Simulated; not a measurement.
# Ho2Eu4, PBE +U: a self-consistent calculation at fixed positions

Program: an electronic-structure code (development build), plane waves with its own PAW datasets. The cell is a known structure type with other elements put in, at an estimated volume. It was generated, and needn't be a real material.

## Input

Lengths are in Å, energies in eV and positions fractional. Keys for the starting density, mixing and convergence are left out.

```yaml
crystal:
  lattice:
    - [5.23565753, 9.06841451, 0.0]
    - [-2.61782876, 4.53420726, 0.0]
    - [0.0, 0.0, 4.14365124]
  atoms:
    - { symbol: Ho, position: [0.0, 0.0, 0.0], spin: 4.0 }
    - { symbol: Ho, position: [0.5, 0.0, 0.0], spin: 4.0 }
    - { symbol: Eu, position: [0.16665, 0.3334, 0.5], spin: 7.0 }
    - { symbol: Eu, position: [0.66665, 0.3334, 0.5], spin: 7.0 }
    - { symbol: Eu, position: [0.3333, 0.6667, 0.5], spin: 7.0 }
    - { symbol: Eu, position: [0.8333, 0.6667, 0.5], spin: 7.0 }
kpoints:
  mp_grid: { grid: [2, 4, 4], shift: [0.0, 0.0, 0.5] }
magnetization:
  spin_polarized: true
scf:
  occupations: { method: fermi_dirac }
hamiltonian:
  pseudopotentials: { kind: paw }
  xc: pbe
  hubbard:
    projectors: atomic
    sites:
      - { species: Eu, l: f, u_eff: 3.68 }
      - { species: Ho, l: f, u_eff: 4.1 }
basis:
  ecutwfc: 420
```

## Result

- Free energy: -57700.4774 eV per cell, -9616.7462 eV per atom (its zero depends on the PAW datasets)
- Energy extrapolated to zero smearing: -57700.2768 eV per cell
- Valence electrons: 110
- k-points at the start of the run: 16 (the crystal's symmetry wasn't imposed)
- Spin: collinear
- Total spin moment of the cell: about 38.9 μB

Electrons near each atom are the smooth valence density's integral over a sphere (radii in Å: Ho 1.40, Eu 1.40). The spheres may overlap, only waves up to 11 Å⁻¹ are summed, and the values aren't ionic charges. The spin moments are the program's own, from other spheres that don't overlap.

| Atom | Electrons | Spin moment, μB |
|---|---|---|
| Ho 1 | 18.87 | 3.80 |
| Ho 2 | 18.87 | 3.80 |
| Eu 3 | 15.02 | 7.08 |
| Eu 4 | 15.02 | 7.08 |
| Eu 5 | 15.02 | 7.08 |
| Eu 6 | 15.02 | 7.08 |

Long-wave Fourier components of the smooth valence density, as its integral over the cell times exp(-iG·r), in electrons:

| h k l | d, Å | Re | Im |
|---|---|---|---|
| 0 1 0 | 4.534 | 7.86 | 0.01 |
| 2 0 0 | 4.534 | 7.86 | -0.01 |
| 2 1 0 | 4.534 | 7.88 | 0.00 |
| 0 0 1 | 4.144 | -16.7 | 0.00 |
| 0 1 1 | 3.059 | 47.0 | -0.01 |
| 0 1 -1 | 3.059 | 47.0 | -0.01 |
| 2 0 1 | 3.059 | 47.1 | 0.01 |
| 2 0 -1 | 3.059 | 47.1 | 0.01 |
| 2 1 1 | 3.059 | 47.0 | 0.00 |
| 2 1 -1 | 3.059 | 47.0 | 0.00 |
| 2 -1 0 | 2.618 | 58.7 | 0.02 |
| 2 2 0 | 2.618 | 58.7 | -0.01 |
| 4 1 0 | 2.618 | 58.7 | 0.01 |
| 0 2 0 | 2.267 | 7.32 | 0.01 |

This state isn't known to be the ground state. An open f shell has many self-consistent states, and a run often ends in a higher one.
